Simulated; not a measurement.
# O6Rb2Na4B2, a composed functional: a self-consistent calculation at fixed positions

Program: an electronic-structure code (development build), plane waves with its own PAW datasets. The cell is strained, with displaced atoms. It was generated, and needn't be a real material.

## Input

Lengths are in Å, energies in eV and positions fractional. Keys for the starting density, mixing and convergence are left out.

```yaml
crystal:
  lattice:
    - [6.139817, -0.038188, -0.126297]
    - [-0.035367, 5.739661, -0.009465]
    - [-0.114271, -0.009247, 5.557474]
  atoms:
    - { symbol: O, position: [0.248647, 0.959538, 0.655785] }
    - { symbol: O, position: [0.245251, 0.545873, 0.649503] }
    - { symbol: O, position: [0.742172, 0.042134, 0.34185] }
    - { symbol: O, position: [0.75719, 0.45241, 0.341554] }
    - { symbol: Rb, position: [0.747616, 0.748519, 0.888177] }
    - { symbol: Rb, position: [0.25371, 0.253104, 0.116817] }
    - { symbol: O, position: [0.248896, 0.750681, 0.039841] }
    - { symbol: O, position: [0.752061, 0.250492, 0.962306] }
    - { symbol: Na, position: [0.484332, 0.747604, 0.355587] }
    - { symbol: Na, position: [0.02416, 0.757055, 0.366307] }
    - { symbol: Na, position: [0.980581, 0.252659, 0.648698] }
    - { symbol: Na, position: [0.522632, 0.25087, 0.632398] }
    - { symbol: B, position: [0.252541, 0.748696, 0.793382] }
    - { symbol: B, position: [0.747657, 0.252452, 0.221346] }
kpoints:
  mp_grid: { grid: [3, 3, 3], shift: [0.0, 0.0, 0.5] }
magnetization:
  spin_polarized: false
scf:
  occupations: { method: fermi_dirac }
  lower_state_search: "off"
hamiltonian:
  pseudopotentials: { kind: paw }
  xc: { exchange: { rpw86: 0.38, slater: 0.62 }, correlation: lda }
basis:
  ecutwfc: 420
```

## Result

- Free energy: -16115.5094 eV per cell, -1151.1078 eV per atom (its zero depends on the PAW datasets)
- Energy extrapolated to zero smearing: -16115.5094 eV per cell
- Valence electrons: 96
- k-points at the start of the run: 14
- Spin: not polarised

Electrons near each atom are the smooth valence density's integral over a sphere (radii in Å: O 0.95, Rb 1.40, Na 1.40, B 1.15). The spheres may overlap, only waves up to 11 Å⁻¹ are summed, and the values aren't ionic charges.

| Atom | Electrons |
|---|---|
| O 1 | 5.79 |
| O 2 | 5.81 |
| O 3 | 5.83 |
| O 4 | 5.88 |
| Rb 5 | 7.48 |
| Rb 6 | 7.48 |
| O 7 | 5.84 |
| O 8 | 5.79 |
| Na 9 | 8.46 |
| Na 10 | 8.47 |
| Na 11 | 8.47 |
| Na 12 | 8.45 |
| B 13 | 5.06 |
| B 14 | 5.36 |

Long-wave Fourier components of the smooth valence density, as its integral over the cell times exp(-iG·r), in electrons:

| h k l | d, Å | Re | Im |
|---|---|---|---|
| 1 0 0 | 6.136 | -0.06 | 0.11 |
| 0 1 0 | 5.739 | -0.05 | -0.16 |
| 0 0 1 | 5.554 | -10.7 | -0.39 |
| 1 -1 0 | 4.218 | -12.7 | -0.05 |
| 1 0 -1 | 4.205 | -8.04 | -0.80 |
| 1 1 0 | 4.165 | 12.2 | -0.05 |
| 1 0 1 | 4.036 | 8.04 | 1.35 |
| 0 1 -1 | 3.998 | -10.1 | 0.21 |
| 0 1 1 | 3.984 | 9.96 | -0.03 |
| 1 -1 -1 | 3.401 | 2.50 | 0.81 |
| 1 1 -1 | 3.382 | -2.78 | -0.91 |
| 1 -1 1 | 3.318 | 2.33 | 0.73 |
| 1 1 1 | 3.284 | -1.69 | -1.12 |
| 2 0 0 | 3.068 | -13.0 | -1.23 |

This state isn't known to be the ground state.
